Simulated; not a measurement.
# K2H8Al2, PBE: a self-consistent calculation at fixed positions

Program: an electronic-structure code (development build), plane waves with its own PAW datasets. The cell is strained, with displaced atoms. It was generated, and needn't be a real material.

## Input

Lengths are in Å, energies in eV and positions fractional. Keys for the starting density, mixing and convergence are left out.

```yaml
crystal:
  lattice:
    - [0.039525, 5.293957, -0.034691]
    - [5.289452, 0.039525, 0.044065]
    - [2.613229, 2.707096, -6.182706]
  atoms:
    - { symbol: K, position: [0.385527, 0.132513, 0.75835] }
    - { symbol: K, position: [0.641308, 0.878634, 0.243297] }
    - { symbol: H, position: [0.907208, 0.794178, 0.932081] }
    - { symbol: H, position: [0.30379, 0.19286, 0.418922] }
    - { symbol: H, position: [0.676648, 0.273868, 0.921323] }
    - { symbol: H, position: [0.766212, 0.402763, 0.410241] }
    - { symbol: H, position: [0.094649, 0.194057, 0.086843] }
    - { symbol: H, position: [0.72296, 0.812528, 0.573456] }
    - { symbol: H, position: [0.312321, 0.713644, 0.086408] }
    - { symbol: H, position: [0.212121, 0.577822, 0.581566] }
    - { symbol: Al, position: [0.860766, 0.639046, 0.754936] }
    - { symbol: Al, position: [0.127451, 0.390505, 0.255563] }
kpoints:
  mp_grid: { grid: [4, 4, 3], shift: [0.0, 0.0, 0.5] }
magnetization:
  spin_polarized: false
scf:
  occupations: { method: fermi_dirac, width: 0.0706 }
  lower_state_search: "off"
hamiltonian:
  pseudopotentials: { kind: paw }
  xc: pbe
basis:
  ecutwfc: 420
```

## Result

- Free energy: -4278.1182 eV per cell, -356.5099 eV per atom (its zero depends on the PAW datasets)
- Energy extrapolated to zero smearing: -4278.1182 eV per cell
- Valence electrons: 32
- k-points at the start of the run: 26
- Spin: not polarised

Electrons near each atom are the smooth valence density's integral over a sphere (radii in Å: K 1.40, H 0.66, Al 1.40). The spheres may overlap, only waves up to 11 Å⁻¹ are summed, and the values aren't ionic charges.

| Atom | Electrons |
|---|---|
| K 1 | 7.87 |
| K 2 | 7.87 |
| H 3 | 0.64 |
| H 4 | 0.64 |
| H 5 | 0.63 |
| H 6 | 0.64 |
| H 7 | 0.63 |
| H 8 | 0.66 |
| H 9 | 0.66 |
| H 10 | 0.62 |
| Al 11 | 1.96 |
| Al 12 | 1.98 |

Long-wave Fourier components of the smooth valence density, as its integral over the cell times exp(-iG·r), in electrons:

| h k l | d, Å | Re | Im |
|---|---|---|---|
| 0 0 1 | 6.186 | 0.72 | -0.25 |
| 0 1 0 | 4.893 | 6.77 | -0.31 |
| 1 0 1 | 4.890 | 6.79 | -0.83 |
| 1 0 0 | 4.843 | -6.83 | 0.88 |
| 0 1 1 | 4.834 | 7.91 | -0.14 |
| 1 1 1 | 3.770 | -0.29 | -0.17 |
| 1 -1 0 | 3.713 | 0.62 | -0.16 |
| 0 1 -1 | 3.279 | -4.65 | 0.24 |
| 1 0 2 | 3.274 | 5.61 | -0.93 |
| 1 0 -1 | 3.233 | -5.43 | 0.62 |
| 0 1 2 | 3.226 | -4.04 | 0.32 |
| 1 1 0 | 3.223 | -11.7 | 1.64 |
| 1 1 2 | 3.216 | 11.5 | -1.03 |
| 1 -1 1 | 3.214 | 11.5 | -0.55 |

This state isn't known to be the ground state.
